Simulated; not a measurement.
# AgEr, PBE: a self-consistent calculation at fixed positions

Program: an electronic-structure code (development build), plane waves with its own PAW datasets. The cell is a known structure type with other elements put in, then strained and with its atoms displaced. It was generated, and needn't be a real material.

## Input

Lengths are in Å, energies in eV and positions fractional. Keys for the starting density, mixing and convergence are left out.

```yaml
crystal:
  lattice:
    - [3.651453, -0.049699, 0.115567]
    - [-0.049699, 3.36995, 0.061702]
    - [0.115567, 0.061702, 3.641472]
  atoms:
    - { symbol: Ag, position: [0.042555, 0.995583, 0.043955] }
    - { symbol: Er, position: [0.414621, 0.499476, 0.482827] }
kpoints:
  mp_grid: { grid: [5, 5, 5], shift: [0.0, 0.5, 0.0] }
magnetization:
  spin_polarized: true
scf:
  occupations: { method: fermi_dirac }
hamiltonian:
  pseudopotentials: { kind: paw }
  xc: pbe
basis:
  ecutwfc: 420
```

## Result

- Free energy: -19678.0130 eV per cell, -9839.0065 eV per atom (its zero depends on the PAW datasets)
- Energy extrapolated to zero smearing: -19677.9444 eV per cell
- Valence electrons: 41
- k-points at the start of the run: 63
- Spin: collinear
- Total spin moment of the cell: about 2.6 μB

Electrons near each atom are the smooth valence density's integral over a sphere (radii in Å: Ag 1.40, Er 1.40). The spheres may overlap, only waves up to 11 Å⁻¹ are summed, and the values aren't ionic charges. The spin moments are the program's own, from other spheres that don't overlap.

| Atom | Electrons | Spin moment, μB |
|---|---|---|
| Ag 1 | 18.24 | 0.00 |
| Er 2 | 20.04 | 2.53 |

Long-wave Fourier components of the smooth valence density, as its integral over the cell times exp(-iG·r), in electrons:

| h k l | d, Å | Re | Im |
|---|---|---|---|
| 1 0 0 | 3.645 | -0.14 | -12.1 |
| 0 0 1 | 3.634 | -2.34 | -5.64 |
| 0 1 0 | 3.367 | -1.85 | 0.33 |
| 1 0 1 | 2.660 | 20.4 | 2.08 |
| 0 1 1 | 2.516 | 23.2 | -1.25 |
| 1 -1 0 | 2.511 | 21.3 | 3.32 |
| 1 0 -1 | 2.495 | 22.3 | 5.35 |
| 1 1 0 | 2.437 | 20.8 | 3.89 |
| 0 1 -1 | 2.426 | 22.3 | 1.83 |
| 1 1 1 | 2.092 | -1.03 | -10.8 |
| 1 -1 1 | 2.082 | -1.32 | -11.1 |
| 1 -1 -1 | 2.050 | -1.10 | -4.53 |
| 1 1 -1 | 1.962 | -1.09 | -3.91 |
| 2 0 0 | 1.822 | 10.5 | 4.26 |

This state isn't known to be the ground state. An open f shell has many self-consistent states, and a run often ends in a higher one.
